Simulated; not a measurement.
# Tl5Ca2O8Se8Na5, PBE: a self-consistent calculation at fixed positions

Program: an electronic-structure code (development build), plane waves with its own PAW datasets. The cell is a stack of two films. It was generated, and needn't be a real material.

## Input

Lengths are in Å, energies in eV and positions fractional. Keys for the starting density, mixing and convergence are left out.

```yaml
crystal:
  lattice:
    - [3.552071, 0.001323, 0.00181]
    - [-0.003702, -9.935392, 0.001028]
    - [0.008229, -0.001669, 16.143483]
  atoms:
    - { symbol: Tl, position: [0.854603, 0.305768, 0.256154] }
    - { symbol: Tl, position: [0.822393, 0.807867, 0.077924] }
    - { symbol: Tl, position: [0.83975, 0.458321, 0.076577] }
    - { symbol: Tl, position: [0.853336, 0.962177, 0.264802] }
    - { symbol: Ca, position: [0.312894, 0.132193, 0.097928] }
    - { symbol: Ca, position: [0.293612, 0.642676, 0.240522] }
    - { symbol: O, position: [0.811662, 0.75158, 0.310085] }
    - { symbol: O, position: [0.764078, 0.25169, 0.015605] }
    - { symbol: O, position: [0.817083, 0.005752, 0.012614] }
    - { symbol: O, position: [0.858453, 0.51996, 0.311178] }
    - { symbol: O, position: [0.360875, 0.370774, 0.18119] }
    - { symbol: O, position: [0.362605, 0.886279, 0.169871] }
    - { symbol: O, position: [0.851155, 0.133723, 0.199314] }
    - { symbol: O, position: [0.80132, 0.645793, 0.141054] }
    - { symbol: Se, position: [0.96844, 0.437712, 0.91718] }
    - { symbol: Se, position: [0.526549, 0.935696, 0.501032] }
    - { symbol: Na, position: [0.992869, 0.54244, 0.76818] }
    - { symbol: Na, position: [0.475911, 0.830514, 0.654721] }
    - { symbol: Se, position: [0.031123, 0.644695, 0.613754] }
    - { symbol: Se, position: [0.497683, 0.730679, 0.810331] }
    - { symbol: Na, position: [0.500433, 0.152704, 0.598268] }
    - { symbol: Na, position: [0.96274, 0.222926, 0.833595] }
    - { symbol: Se, position: [0.024804, 0.287123, 0.517762] }
    - { symbol: Se, position: [0.488319, 0.105486, 0.915095] }
    - { symbol: Se, position: [0.471271, 0.353054, 0.716973] }
    - { symbol: Se, position: [0.003903, 0.043995, 0.702429] }
    - { symbol: Na, position: [0.010352, 0.065511, 0.414751] }
    - { symbol: Tl, position: [0.511941, 0.551319, 0.414971] }
kpoints:
  mp_grid: { grid: [5, 2, 2], shift: [0.0, 0.0, 0.0] }
magnetization:
  spin_polarized: false
scf:
  occupations: { method: fermi_dirac }
  lower_state_search: "off"
hamiltonian:
  pseudopotentials: { kind: paw }
  xc: pbe
basis:
  ecutwfc: 420
```

## Result

- Free energy: -116568.5603 eV per cell, -4163.1629 eV per atom (its zero depends on the PAW datasets)
- Energy extrapolated to zero smearing: -116568.2085 eV per cell
- Valence electrons: 306
- k-points at the start of the run: 12
- Spin: not polarised

Electrons near each atom are the smooth valence density's integral over a sphere (radii in Å: Tl 1.40, Ca 1.40, O 0.95, Se 1.40, Na 1.40). The spheres may overlap, only waves up to 11 Å⁻¹ are summed, and the values aren't ionic charges.

| Atom | Electrons |
|---|---|
| Tl 1 | 11.54 |
| Tl 2 | 11.49 |
| Tl 3 | 11.32 |
| Tl 4 | 11.42 |
| Ca 5 | 8.50 |
| Ca 6 | 8.62 |
| O 7 | 5.49 |
| O 8 | 5.46 |
| O 9 | 5.45 |
| O 10 | 5.58 |
| O 11 | 5.58 |
| O 12 | 5.56 |
| O 13 | 5.77 |
| O 14 | 5.73 |
| Se 15 | 14.79 |
| Se 16 | 14.85 |
| Na 17 | 8.62 |
| Na 18 | 8.57 |
| Se 19 | 14.71 |
| Se 20 | 14.71 |
| Na 21 | 8.69 |
| Na 22 | 8.69 |
| Se 23 | 14.78 |
| Se 24 | 14.73 |
| Se 25 | 14.78 |
| Se 26 | 14.80 |
| Na 27 | 8.53 |
| Tl 28 | 11.26 |

Long-wave Fourier components of the smooth valence density, as its integral over the cell times exp(-iG·r), in electrons:

| h k l | d, Å | Re | Im |
|---|---|---|---|
| 0 0 1 | 16.143 | 4.14 | 5.87 |
| 0 1 0 | 9.935 | 2.85 | -18.1 |
| 0 1 1 | 8.462 | 2.19 | -12.7 |
| 0 1 -1 | 8.461 | -16.8 | -10.4 |
| 0 0 2 | 8.072 | -19.0 | -23.6 |
| 0 1 2 | 6.266 | 23.3 | -28.0 |
| 0 1 -2 | 6.264 | 6.74 | -6.24 |
| 0 0 3 | 5.381 | -10.5 | 6.36 |
| 0 2 0 | 4.968 | 5.64 | -10.9 |
| 0 2 1 | 4.748 | 7.79 | -8.52 |
| 0 2 -1 | 4.748 | -11.3 | 13.6 |
| 0 1 3 | 4.732 | 11.9 | 9.30 |
| 0 1 -3 | 4.731 | -13.8 | -1.21 |
| 0 2 2 | 4.231 | 20.5 | 21.0 |

This state isn't known to be the ground state.
